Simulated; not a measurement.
# W, B3LYP5: a self-consistent calculation at fixed positions

Program: an electronic-structure code (development build), plane waves with its own PAW datasets. The system is an isolated atom, molecule or cluster in a periodic box.

## Input

Lengths are in Å, energies in eV and positions fractional. Keys for the starting density, mixing and convergence are left out.

```yaml
crystal:
  lattice:
    - [9.181254, 0.0, 0.0]
    - [0.0, 9.181254, 0.0]
    - [0.0, 0.0, 9.181254]
  atoms:
    - { symbol: W, position: [0.5, 0.5, 0.5], spin: 4.0 }
kpoints:
  mp_grid: { grid: [1, 1, 1], shift: [0, 0, 0] }
magnetization:
  spin_polarized: true
scf:
  occupations: { method: fermi_dirac }
hamiltonian:
  pseudopotentials: { kind: paw }
  xc: b3lyp5
basis:
  ecutwfc: 420
```

## Result

- Free energy: -10381.6288 eV per cell, -10381.6288 eV per atom (its zero depends on the PAW datasets)
- Energy extrapolated to zero smearing: -10381.6286 eV per cell
- Valence electrons: 14
- k-points at the start of the run: 1
- Spin: collinear
- Total spin moment of the cell: about 6.0 μB

Electrons near each atom are the smooth valence density's integral over a sphere (radii in Å: W 1.40). The spheres may overlap, only waves up to 11 Å⁻¹ are summed, and the values aren't ionic charges. The spin moments are the program's own, from other spheres that don't overlap.

| Atom | Electrons | Spin moment, μB |
|---|---|---|
| W 1 | 12.06 | 5.99 |

Long-wave Fourier components of the smooth valence density, as its integral over the cell times exp(-iG·r), in electrons:

| h k l | d, Å | Re | Im |
|---|---|---|---|
| 0 0 1 | 9.181 | -12.9 | 0.00 |
| 0 1 0 | 9.181 | -12.9 | 0.00 |
| 1 0 0 | 9.181 | -12.9 | 0.00 |
| 0 1 1 | 6.492 | 12.0 | 0.00 |
| 0 1 -1 | 6.492 | 12.0 | 0.00 |
| 1 0 1 | 6.492 | 12.0 | 0.00 |
| 1 0 -1 | 6.492 | 12.0 | 0.00 |
| 1 1 0 | 6.492 | 12.0 | 0.00 |
| 1 -1 0 | 6.492 | 12.0 | 0.00 |
| 1 1 1 | 5.301 | -11.1 | 0.00 |
| 1 1 -1 | 5.301 | -11.1 | 0.00 |
| 1 -1 1 | 5.301 | -11.1 | 0.00 |
| 1 -1 -1 | 5.301 | -11.1 | 0.00 |
| 0 0 2 | 4.591 | 10.4 | 0.00 |

This state isn't known to be the ground state.
